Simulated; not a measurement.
# KF6RhRb2, a composed functional: a self-consistent calculation at fixed positions

Program: an electronic-structure code (development build), plane waves with its own PAW datasets. The cell matches entry 1539954 of the Crystallography Open Database, at 1.005 times its volume per atom.

## Input

Lengths are in Å, energies in eV and positions fractional. Keys for the starting density, mixing and convergence are left out.

```yaml
crystal:
  lattice:
    - [0.0, 4.445161, 4.445161]
    - [4.445161, 0.0, 4.445161]
    - [4.445161, 4.445161, 0.0]
  atoms:
    - { symbol: K, position: [0.5, 0.5, 0.5] }
    - { symbol: F, position: [0.776, 0.224, 0.224] }
    - { symbol: F, position: [0.224, 0.776, 0.224] }
    - { symbol: F, position: [0.224, 0.776, 0.776] }
    - { symbol: F, position: [0.776, 0.224, 0.776] }
    - { symbol: F, position: [0.224, 0.224, 0.776] }
    - { symbol: F, position: [0.776, 0.776, 0.224] }
    - { symbol: Rh, position: [0.0, 0.0, 0.0] }
    - { symbol: Rb, position: [0.25, 0.25, 0.25] }
    - { symbol: Rb, position: [0.75, 0.75, 0.75] }
kpoints:
  mp_grid: { grid: [4, 4, 4], shift: [0.0, 0.0, 0.0] }
magnetization:
  spin_polarized: false
scf:
  occupations: { method: fermi_dirac }
  lower_state_search: "off"
hamiltonian:
  pseudopotentials: { kind: paw }
  xc:
    exchange: { pbe: { weight: 1.0, kappa: 0.781, mu: 0.2245 } }
    correlation: pbesol
basis:
  ecutwfc: 420
```

## Result

- Free energy: -19378.7549 eV per cell, -1937.8755 eV per atom (its zero depends on the PAW datasets)
- Energy extrapolated to zero smearing: -19378.7549 eV per cell
- Valence electrons: 86
- k-points at the start of the run: 8
- Spin: not polarised

Electrons near each atom are the smooth valence density's integral over a sphere (radii in Å: K 1.40, F 0.96, Rh 1.40, Rb 1.40). The spheres may overlap, only waves up to 11 Å⁻¹ are summed, and the values aren't ionic charges.

| Atom | Electrons |
|---|---|
| K 1 | 7.97 |
| F 2 | 6.70 |
| F 3 | 6.70 |
| F 4 | 6.70 |
| F 5 | 6.70 |
| F 6 | 6.70 |
| F 7 | 6.70 |
| Rh 8 | 16.61 |
| Rb 9 | 7.44 |
| Rb 10 | 7.44 |

Long-wave Fourier components of the smooth valence density, as its integral over the cell times exp(-iG·r), in electrons:

| h k l | d, Å | Re | Im |
|---|---|---|---|
| 0 0 1 | 5.133 | 13.3 | 0.00 |
| 0 1 0 | 5.133 | 13.3 | 0.00 |
| 1 0 0 | 5.133 | 13.3 | 0.00 |
| 1 1 1 | 5.133 | 13.3 | 0.00 |
| 0 1 1 | 4.445 | 21.3 | 0.00 |
| 1 0 1 | 4.445 | 21.3 | 0.00 |
| 1 1 0 | 4.445 | 21.3 | 0.00 |
| 0 1 -1 | 3.143 | 14.9 | 0.00 |
| 1 0 -1 | 3.143 | 14.9 | 0.00 |
| 1 1 2 | 3.143 | 14.9 | 0.00 |
| 1 2 1 | 3.143 | 14.9 | 0.00 |
| 1 -1 0 | 3.143 | 14.9 | 0.00 |
| 2 1 1 | 3.143 | 14.9 | 0.00 |
| 0 1 2 | 2.680 | 3.50 | 0.00 |

This state isn't known to be the ground state.
